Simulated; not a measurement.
# Hf4Au2, PBE: a self-consistent calculation at fixed positions

Program: an electronic-structure code (development build), plane waves with its own PAW datasets. The cell is strained, with displaced atoms. It was generated, and needn't be a real material.

## Input

Lengths are in Å, energies in eV and positions fractional. Keys for the starting density, mixing and convergence are left out.

```yaml
crystal:
  lattice:
    - [-1.659184, 1.634236, 5.890979]
    - [3.262188, -0.025233, -0.008615]
    - [-0.050466, 6.495229, -0.002437]
  atoms:
    - { symbol: Hf, position: [0.647014, 0.246258, 0.346253] }
    - { symbol: Hf, position: [0.630198, 0.325251, 0.83617] }
    - { symbol: Hf, position: [0.327012, 0.654377, 0.162372] }
    - { symbol: Hf, position: [0.332448, 0.717485, 0.654474] }
    - { symbol: Au, position: [0.991159, 0.01253, 0.988989] }
    - { symbol: Au, position: [0.017864, 0.982609, 0.487015] }
kpoints:
  mp_grid: { grid: [3, 6, 3], shift: [0.0, 0.0, 0.5] }
magnetization:
  spin_polarized: false
scf:
  occupations: { method: fermi_dirac }
  lower_state_search: "off"
hamiltonian:
  pseudopotentials: { kind: paw }
  xc: pbe
basis:
  ecutwfc: 420
```

## Result

- Free energy: -89185.6198 eV per cell, -14864.2700 eV per atom (its zero depends on the PAW datasets)
- Energy extrapolated to zero smearing: -89185.5720 eV per cell
- Valence electrons: 142
- k-points at the start of the run: 28
- Spin: not polarised

Electrons near each atom are the smooth valence density's integral over a sphere (radii in Å: Hf 1.40, Au 1.40). The spheres may overlap, only waves up to 11 Å⁻¹ are summed, and the values aren't ionic charges.

| Atom | Electrons |
|---|---|
| Hf 1 | 24.03 |
| Hf 2 | 24.02 |
| Hf 3 | 24.03 |
| Hf 4 | 24.12 |
| Au 5 | 17.84 |
| Au 6 | 17.89 |

Long-wave Fourier components of the smooth valence density, as its integral over the cell times exp(-iG·r), in electrons:

| h k l | d, Å | Re | Im |
|---|---|---|---|
| 0 0 1 | 6.262 | -2.20 | -0.03 |
| 1 0 0 | 5.887 | -18.8 | -6.18 |
| 1 0 1 | 5.002 | 0.36 | -0.91 |
| 1 0 -1 | 3.814 | 0.94 | 3.56 |
| 1 -1 0 | 3.148 | -18.4 | -0.66 |
| 0 1 0 | 3.139 | 2.89 | -1.13 |
| 0 0 2 | 3.131 | -5.09 | 3.54 |
| 1 0 2 | 3.130 | -12.7 | -0.58 |
| 2 0 1 | 2.986 | 2.83 | 7.42 |
| 2 0 0 | 2.944 | -1.26 | -5.98 |
| 1 -1 1 | 2.912 | 16.9 | 5.46 |
| 0 1 1 | 2.873 | -9.79 | -4.08 |
| 0 1 -1 | 2.744 | -4.46 | -0.56 |
| 1 -1 -1 | 2.722 | -0.56 | 0.32 |

This state isn't known to be the ground state.
